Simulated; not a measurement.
# Rh4Th2, PBE: a self-consistent calculation at fixed positions

Program: an electronic-structure code (development build), plane waves with its own PAW datasets. The cell is a known structure type with other elements put in, then strained and with its atoms displaced. It was generated, and needn't be a real material.

## Input

Lengths are in Å, energies in eV and positions fractional. Keys for the starting density, mixing and convergence are left out.

```yaml
crystal:
  lattice:
    - [-0.050871, 3.932365, 3.898671]
    - [3.914267, -0.025645, 3.873445]
    - [3.860395, 3.853266, 0.028228]
  atoms:
    - { symbol: Rh, position: [0.688931, 0.596775, 0.599185] }
    - { symbol: Rh, position: [0.15948, 0.582129, 0.575577] }
    - { symbol: Rh, position: [0.587696, 0.63884, 0.169785] }
    - { symbol: Rh, position: [0.647888, 0.077408, 0.58116] }
    - { symbol: Th, position: [0.064397, 0.955083, 0.008712] }
    - { symbol: Th, position: [0.289668, 0.224058, 0.222635] }
kpoints:
  mp_grid: { grid: [4, 4, 4], shift: [0.0, 0.0, 0.5] }
magnetization:
  spin_polarized: false
scf:
  occupations: { method: fermi_dirac }
  lower_state_search: "off"
hamiltonian:
  pseudopotentials: { kind: paw }
  xc: pbe
basis:
  ecutwfc: 420
```

## Result

- Free energy: -52081.6639 eV per cell, -8680.2773 eV per atom (its zero depends on the PAW datasets)
- Energy extrapolated to zero smearing: -52081.5669 eV per cell
- Valence electrons: 92
- k-points at the start of the run: 32
- Spin: not polarised

Electrons near each atom are the smooth valence density's integral over a sphere (radii in Å: Rh 1.40, Th 1.40). The spheres may overlap, only waves up to 11 Å⁻¹ are summed, and the values aren't ionic charges.

| Atom | Electrons |
|---|---|
| Rh 1 | 16.38 |
| Rh 2 | 16.51 |
| Rh 3 | 16.49 |
| Rh 4 | 16.34 |
| Th 5 | 8.70 |
| Th 6 | 8.65 |

Long-wave Fourier components of the smooth valence density, as its integral over the cell times exp(-iG·r), in electrons:

| h k l | d, Å | Re | Im |
|---|---|---|---|
| 1 0 0 | 4.559 | -13.0 | 9.79 |
| 0 1 0 | 4.519 | -12.0 | 13.8 |
| 1 1 1 | 4.481 | -4.71 | -18.9 |
| 0 0 1 | 4.438 | -20.5 | 1.72 |
| 0 1 1 | 3.912 | 9.18 | -0.72 |
| 1 0 1 | 3.904 | -2.59 | -1.81 |
| 1 1 0 | 3.872 | -3.65 | 0.08 |
| 1 -1 0 | 2.801 | 5.36 | 3.34 |
| 2 1 1 | 2.768 | 6.36 | 4.54 |
| 1 2 1 | 2.753 | 6.46 | -3.05 |
| 1 0 -1 | 2.750 | 5.99 | -11.6 |
| 0 1 -1 | 2.730 | 6.05 | -1.31 |
| 1 1 2 | 2.727 | 2.19 | 15.5 |
| 2 0 1 | 2.379 | 18.4 | 5.76 |

This state isn't known to be the ground state.
